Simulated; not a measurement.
# Nb3CsO10Sr2, a composed functional: a self-consistent calculation at fixed positions

Program: an electronic-structure code (development build), plane waves with its own PAW datasets. The cell matches entry 1526805 of the Crystallography Open Database, at 0.977 times its volume per atom.

## Input

Lengths are in Å, energies in eV and positions fractional. Keys for the starting density, mixing and convergence are left out.

```yaml
crystal:
  lattice:
    - [3.87769236, 0.0, 0.0]
    - [0.0, 3.87769236, 0.0]
    - [0.0, 0.0, 15.29563429]
  atoms:
    - { symbol: Nb, position: [0.0, 0.0, 0.2839] }
    - { symbol: Nb, position: [0.0, 0.0, 0.7161] }
    - { symbol: Cs, position: [0.5, 0.5, 0.5] }
    - { symbol: Nb, position: [0.0, 0.0, 0.0] }
    - { symbol: O, position: [0.0, 0.0, 0.128] }
    - { symbol: O, position: [0.0, 0.0, 0.872] }
    - { symbol: O, position: [0.0, 0.5, 0.0] }
    - { symbol: O, position: [0.5, 0.0, 0.0] }
    - { symbol: Sr, position: [0.5, 0.5, 0.1445] }
    - { symbol: Sr, position: [0.5, 0.5, 0.8555] }
    - { symbol: O, position: [0.0, 0.0, 0.39] }
    - { symbol: O, position: [0.0, 0.0, 0.61] }
    - { symbol: O, position: [0.0, 0.5, 0.258] }
    - { symbol: O, position: [0.5, 0.0, 0.258] }
    - { symbol: O, position: [0.0, 0.5, 0.742] }
    - { symbol: O, position: [0.5, 0.0, 0.742] }
kpoints:
  mp_grid: { grid: [5, 5, 2], shift: [0.0, 0.0, 0.5] }
magnetization:
  spin_polarized: false
scf:
  occupations: { method: fermi_dirac }
  lower_state_search: "off"
hamiltonian:
  pseudopotentials: { kind: paw }
  xc: { exchange: slater, correlation: pbe }
basis:
  ecutwfc: 420
```

## Result

- Free energy: -30929.3937 eV per cell, -1933.0871 eV per atom (its zero depends on the PAW datasets)
- Energy extrapolated to zero smearing: -30929.3935 eV per cell
- Valence electrons: 128
- k-points at the start of the run: 6
- Spin: not polarised

Electrons near each atom are the smooth valence density's integral over a sphere (radii in Å: Nb 1.40, Cs 1.40, O 0.95, Sr 1.40). The spheres may overlap, only waves up to 11 Å⁻¹ are summed, and the values aren't ionic charges.

| Atom | Electrons |
|---|---|
| Nb 1 | 12.96 |
| Nb 2 | 12.96 |
| Cs 3 | 6.65 |
| Nb 4 | 12.51 |
| O 5 | 5.65 |
| O 6 | 5.65 |
| O 7 | 5.76 |
| O 8 | 5.76 |
| Sr 9 | 8.08 |
| Sr 10 | 8.08 |
| O 11 | 5.87 |
| O 12 | 5.87 |
| O 13 | 5.73 |
| O 14 | 5.73 |
| O 15 | 5.73 |
| O 16 | 5.73 |

Long-wave Fourier components of the smooth valence density, as its integral over the cell times exp(-iG·r), in electrons:

| h k l | d, Å | Re | Im |
|---|---|---|---|
| 0 0 1 | 15.296 | 20.3 | 0.00 |
| 0 0 2 | 7.648 | -16.0 | 0.00 |
| 0 0 3 | 5.098 | 13.8 | 0.00 |
| 0 1 0 | 3.878 | 29.0 | 0.00 |
| 1 0 0 | 3.878 | 29.0 | 0.00 |
| 0 0 4 | 3.824 | 23.4 | 0.00 |
| 0 1 1 | 3.759 | 1.05 | 0.00 |
| 0 1 -1 | 3.759 | 1.05 | 0.00 |
| 1 0 1 | 3.759 | 1.05 | 0.00 |
| 1 0 -1 | 3.759 | 1.05 | 0.00 |
| 0 1 2 | 3.458 | -5.95 | 0.00 |
| 0 1 -2 | 3.458 | -5.95 | 0.00 |
| 1 0 2 | 3.458 | -5.95 | 0.00 |
| 1 0 -2 | 3.458 | -5.95 | 0.00 |

This state isn't known to be the ground state.
